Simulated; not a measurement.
# Cd4Sn6Cl2, a composed functional: a self-consistent calculation at fixed positions

Program: an electronic-structure code (development build), plane waves with its own PAW datasets. The cell is disordered. It was generated, and needn't be a real material.

## Input

Lengths are in Å, energies in eV and positions fractional. Keys for the starting density, mixing and convergence are left out.

```yaml
crystal:
  lattice:
    - [6.190615, 1.060993, -0.237094]
    - [1.08002, 8.93811, -0.5552]
    - [-0.817082, 0.458608, 5.78889]
  atoms:
    - { symbol: Cd, position: [0.648855, 0.567089, 0.098464] }
    - { symbol: Cd, position: [0.290545, 0.246519, 0.086693] }
    - { symbol: Cd, position: [0.043819, 0.400192, 0.486974] }
    - { symbol: Cd, position: [0.545965, 0.377954, 0.667953] }
    - { symbol: Sn, position: [0.670112, 0.68116, 0.607892] }
    - { symbol: Sn, position: [0.246677, 0.847292, 0.910901] }
    - { symbol: Sn, position: [0.703619, 0.001567, 0.489289] }
    - { symbol: Sn, position: [0.768642, 0.883759, 0.00769] }
    - { symbol: Sn, position: [0.800525, 0.209726, 0.134329] }
    - { symbol: Sn, position: [0.223825, 0.976092, 0.394024] }
    - { symbol: Cl, position: [0.203236, 0.678842, 0.510332] }
    - { symbol: Cl, position: [0.000697, 0.146129, 0.737347] }
kpoints:
  mp_grid: { grid: [3, 2, 3], shift: [0.5, 0.0, 0.5] }
magnetization:
  spin_polarized: false
scf:
  occupations: { method: fermi_dirac, width: 0.0841 }
  lower_state_search: "off"
hamiltonian:
  pseudopotentials: { kind: paw }
  xc: { exchange: slater, correlation: pbe }
basis:
  ecutwfc: 420
```

## Result

- Free energy: -69240.3641 eV per cell, -5770.0303 eV per atom (its zero depends on the PAW datasets)
- Energy extrapolated to zero smearing: -69240.2810 eV per cell
- Valence electrons: 178
- k-points at the start of the run: 10
- Spin: not polarised

Electrons near each atom are the smooth valence density's integral over a sphere (radii in Å: Cd 1.40, Sn 1.40, Cl 1.28). The spheres may overlap, only waves up to 11 Å⁻¹ are summed, and the values aren't ionic charges.

| Atom | Electrons |
|---|---|
| Cd 1 | 18.66 |
| Cd 2 | 18.61 |
| Cd 3 | 18.63 |
| Cd 4 | 18.62 |
| Sn 5 | 12.14 |
| Sn 6 | 12.12 |
| Sn 7 | 12.18 |
| Sn 8 | 12.15 |
| Sn 9 | 12.20 |
| Sn 10 | 12.18 |
| Cl 11 | 6.11 |
| Cl 12 | 6.18 |

Long-wave Fourier components of the smooth valence density, as its integral over the cell times exp(-iG·r), in electrons:

| h k l | d, Å | Re | Im |
|---|---|---|---|
| 0 1 0 | 8.629 | -4.14 | -14.5 |
| 1 0 0 | 5.934 | -9.37 | 13.0 |
| 0 0 1 | 5.780 | -3.62 | -3.22 |
| 1 1 0 | 5.731 | 1.41 | -18.7 |
| 0 1 1 | 4.915 | -0.29 | -5.85 |
| 0 1 -1 | 4.697 | 17.7 | 8.33 |
| 1 0 -1 | 4.540 | -9.48 | 11.9 |
| 1 1 -1 | 4.363 | 14.7 | -18.0 |
| 1 -1 0 | 4.335 | 23.8 | -2.49 |
| 0 2 0 | 4.314 | -2.04 | 20.2 |
| 1 2 0 | 4.104 | 17.8 | 21.0 |
| 1 0 1 | 3.831 | -13.9 | -5.30 |
| 1 1 1 | 3.828 | -1.00 | 10.6 |
| 1 -1 -1 | 3.744 | 19.8 | -15.1 |

This state isn't known to be the ground state.
